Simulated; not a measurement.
# PSi, BLYP: a self-consistent calculation at fixed positions

Program: an electronic-structure code (development build), plane waves with its own PAW datasets. The cell matches entry 1541640 of the Crystallography Open Database, at 1.039 times its volume per atom.

## Input

Lengths are in Å, energies in eV and positions fractional. Keys for the starting density, mixing and convergence are left out.

```yaml
crystal:
  lattice:
    - [0.0, 2.653867, 2.653867]
    - [2.653867, 0.0, 2.653867]
    - [2.653867, 2.653867, 0.0]
  atoms:
    - { symbol: P, position: [0.25, 0.25, 0.25] }
    - { symbol: Si, position: [0.0, 0.0, 0.0] }
kpoints:
  mp_grid: { grid: [6, 6, 6], shift: [0.0, 0.0, 0.0] }
magnetization:
  spin_polarized: false
scf:
  occupations: { method: fermi_dirac }
  lower_state_search: "off"
hamiltonian:
  pseudopotentials: { kind: paw }
  xc: blyp
basis:
  ecutwfc: 420
```

## Result

- Free energy: -1398.6632 eV per cell, -699.3316 eV per atom (its zero depends on the PAW datasets)
- Energy extrapolated to zero smearing: -1398.6397 eV per cell
- Valence electrons: 9
- k-points at the start of the run: 16
- Spin: not polarised

Electrons near each atom are the smooth valence density's integral over a sphere (radii in Å: P 1.39, Si 1.40). The spheres may overlap, only waves up to 11 Å⁻¹ are summed, and the values aren't ionic charges.

| Atom | Electrons |
|---|---|
| P 1 | 4.86 |
| Si 2 | 3.62 |

Long-wave Fourier components of the smooth valence density, as the integral over the cell of the density times exp(-iG·r), in electrons:

| h k l | d, Å | Re | Im |
|---|---|---|---|
| 0 0 1 | 3.064 | 1.13 | -1.90 |
| 0 1 0 | 3.064 | 1.13 | -1.90 |
| 1 0 0 | 3.064 | 1.13 | -1.90 |
| 1 1 1 | 3.064 | 1.13 | 1.90 |
| 0 1 1 | 2.654 | -0.61 | 0.00 |
| 1 0 1 | 2.654 | -0.61 | 0.00 |
| 1 1 0 | 2.654 | -0.61 | 0.00 |
| 1 2 1 | 1.877 | 0.14 | 0.00 |
| 2 1 1 | 1.877 | 0.14 | 0.00 |
| 0 1 -1 | 1.877 | 0.14 | 0.00 |
| 1 0 -1 | 1.877 | 0.14 | 0.00 |
| 1 1 2 | 1.877 | 0.14 | 0.00 |
| 1 -1 0 | 1.877 | 0.14 | 0.00 |
| 0 1 2 | 1.600 | -0.23 | -0.18 |

This state isn't known to be the ground state.
